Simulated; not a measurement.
# Zr8S8, a composed functional: a self-consistent calculation at fixed positions

Program: an electronic-structure code (development build), plane waves with its own PAW datasets. The cell is a slab in vacuum. It was generated, and needn't be a real material.

## Input

Lengths are in Å, energies in eV and positions fractional. Keys for the starting density, mixing and convergence are left out.

```yaml
crystal:
  lattice:
    - [3.53825, 0.0, 0.0]
    - [-0.031851, 3.552197, 0.0]
    - [0.0, 0.0, 41.3126453]
  atoms:
    - { symbol: Zr, position: [0.007705, 0.523722, 0.26309246] }
    - { symbol: Zr, position: [0.036769, 0.51945, 0.41350472] }
    - { symbol: Zr, position: [0.021868, 0.577454, 0.56346325] }
    - { symbol: Zr, position: [0.029152, 0.578696, 0.71931223] }
    - { symbol: Zr, position: [0.532087, 0.00758, 0.20574814] }
    - { symbol: Zr, position: [0.538835, 0.988873, 0.35573579] }
    - { symbol: Zr, position: [0.499251, 0.028511, 0.5062443] }
    - { symbol: Zr, position: [0.558327, 0.090527, 0.65951645] }
    - { symbol: S, position: [0.001724, 0.505494, 0.33916602] }
    - { symbol: S, position: [0.941658, 0.564082, 0.49271964] }
    - { symbol: S, position: [0.054288, 0.572479, 0.64091823] }
    - { symbol: S, position: [0.062323, 0.584328, 0.79425186] }
    - { symbol: S, position: [0.520829, 0.003338, 0.28146584] }
    - { symbol: S, position: [0.482246, 0.045592, 0.43211265] }
    - { symbol: S, position: [0.567494, 0.081727, 0.58246425] }
    - { symbol: S, position: [0.507261, 0.09949, 0.73736289] }
kpoints:
  mp_grid: { grid: [5, 5, 1], shift: [0.5, 0.5, 0.0] }
magnetization:
  spin_polarized: false
scf:
  occupations: { method: fermi_dirac, width: 0.0521 }
  lower_state_search: "off"
hamiltonian:
  pseudopotentials: { kind: paw }
  xc: { exchange: pbe, correlation: vwn5 }
efield:
  axis: 3
  dipole_correction: true
basis:
  ecutwfc: 420
```

## Result

- Free energy: -41198.3225 eV per cell, -2574.8952 eV per atom (its zero depends on the PAW datasets)
- Energy extrapolated to zero smearing: -41198.2715 eV per cell
- Valence electrons: 144
- k-points at the start of the run: 13
- Spin: not polarised

Electrons near each atom are the smooth valence density's integral over a sphere (radii in Å: Zr 1.40, S 1.32). The spheres may overlap, only waves up to 11 Å⁻¹ are summed, and the values aren't ionic charges.

| Atom | Electrons |
|---|---|
| Zr 1 | 10.01 |
| Zr 2 | 10.07 |
| Zr 3 | 10.06 |
| Zr 4 | 9.98 |
| Zr 5 | 9.78 |
| Zr 6 | 10.07 |
| Zr 7 | 10.17 |
| Zr 8 | 10.02 |
| S 9 | 5.59 |
| S 10 | 5.66 |
| S 11 | 5.54 |
| S 12 | 4.81 |
| S 13 | 5.56 |
| S 14 | 5.58 |
| S 15 | 5.55 |
| S 16 | 5.45 |

Long-wave Fourier components of the smooth valence density, as its integral over the cell times exp(-iG·r), in electrons:

| h k l | d, Å | Re | Im |
|---|---|---|---|
| 0 0 1 | 41.313 | -70.5 | -6.46 |
| 0 0 2 | 20.656 | -22.1 | -2.96 |
| 0 0 3 | 13.771 | 11.1 | 3.52 |
| 0 0 4 | 10.328 | 16.0 | 5.94 |
| 0 0 5 | 8.262 | 0.61 | 1.93 |
| 0 0 6 | 6.885 | -5.77 | -15.7 |
| 0 0 7 | 5.902 | -4.85 | 10.7 |
| 0 0 8 | 5.164 | 2.43 | -1.60 |
| 0 0 9 | 4.590 | -0.65 | 2.30 |
| 0 0 10 | 4.131 | -2.13 | -1.08 |
| 0 0 11 | 3.756 | 8.20 | -2.80 |
| 0 1 0 | 3.552 | 0.31 | 3.61 |
| 0 1 1 | 3.539 | 0.56 | -8.27 |
| 0 1 -1 | 3.539 | 0.43 | 6.21 |

This state isn't known to be the ground state.
